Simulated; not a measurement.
# Se2Si2Hf2, PBE: a self-consistent calculation at fixed positions

Program: an electronic-structure code (development build), plane waves with its own PAW datasets. The cell is a known structure type with other elements put in, at an estimated volume. It was generated, and needn't be a real material.

## Input

Lengths are in Å, energies in eV and positions fractional. Keys for the starting density, mixing and convergence are left out.

```yaml
crystal:
  lattice:
    - [3.679761, 0.0, 0.0]
    - [0.0, 3.679761, 0.0]
    - [0.0, 0.0, 8.177247]
  atoms:
    - { symbol: Se, position: [0.0, 0.5, 0.618] }
    - { symbol: Se, position: [0.5, 0.0, 0.382] }
    - { symbol: Si, position: [0.0, 0.0, 0.0] }
    - { symbol: Si, position: [0.5, 0.5, 0.0] }
    - { symbol: Hf, position: [0.0, 0.5, 0.267] }
    - { symbol: Hf, position: [0.5, 0.0, 0.733] }
kpoints:
  mp_grid: { grid: [5, 5, 3], shift: [0.0, 0.0, 0.0] }
magnetization:
  spin_polarized: false
scf:
  occupations: { method: fermi_dirac }
  lower_state_search: "off"
hamiltonian:
  pseudopotentials: { kind: paw }
  xc: pbe
basis:
  ecutwfc: 420
```

## Result

- Free energy: -43658.2470 eV per cell, -7276.3745 eV per atom (its zero depends on the PAW datasets)
- Energy extrapolated to zero smearing: -43658.2136 eV per cell
- Valence electrons: 92
- k-points at the start of the run: 12
- Spin: not polarised

Electrons near each atom are the smooth valence density's integral over a sphere (radii in Å: Se 1.40, Si 1.40, Hf 1.40). The spheres may overlap, only waves up to 11 Å⁻¹ are summed, and the values aren't ionic charges.

| Atom | Electrons |
|---|---|
| Se 1 | 15.22 |
| Se 2 | 15.22 |
| Si 3 | 3.44 |
| Si 4 | 3.44 |
| Hf 5 | 23.95 |
| Hf 6 | 23.95 |

Long-wave Fourier components of the smooth valence density, as its integral over the cell times exp(-iG·r), in electrons:

| h k l | d, Å | Re | Im |
|---|---|---|---|
| 0 0 1 | 8.177 | -20.6 | 0.00 |
| 0 0 2 | 4.089 | -33.7 | 0.00 |
| 0 1 1 | 3.356 | 0.00 | 21.2 |
| 0 1 -1 | 3.356 | 0.00 | -21.2 |
| 1 0 1 | 3.356 | 0.00 | -21.2 |
| 1 0 -1 | 3.356 | 0.00 | 21.2 |
| 0 1 2 | 2.735 | 0.00 | 13.6 |
| 0 1 -2 | 2.735 | 0.00 | -13.6 |
| 1 0 2 | 2.735 | 0.00 | -13.6 |
| 1 0 -2 | 2.735 | 0.00 | 13.6 |
| 0 0 3 | 2.726 | 23.9 | 0.00 |
| 1 1 0 | 2.602 | -49.7 | 0.00 |
| 1 -1 0 | 2.602 | -49.7 | 0.00 |
| 1 1 1 | 2.479 | 18.3 | 0.00 |

This state isn't known to be the ground state.
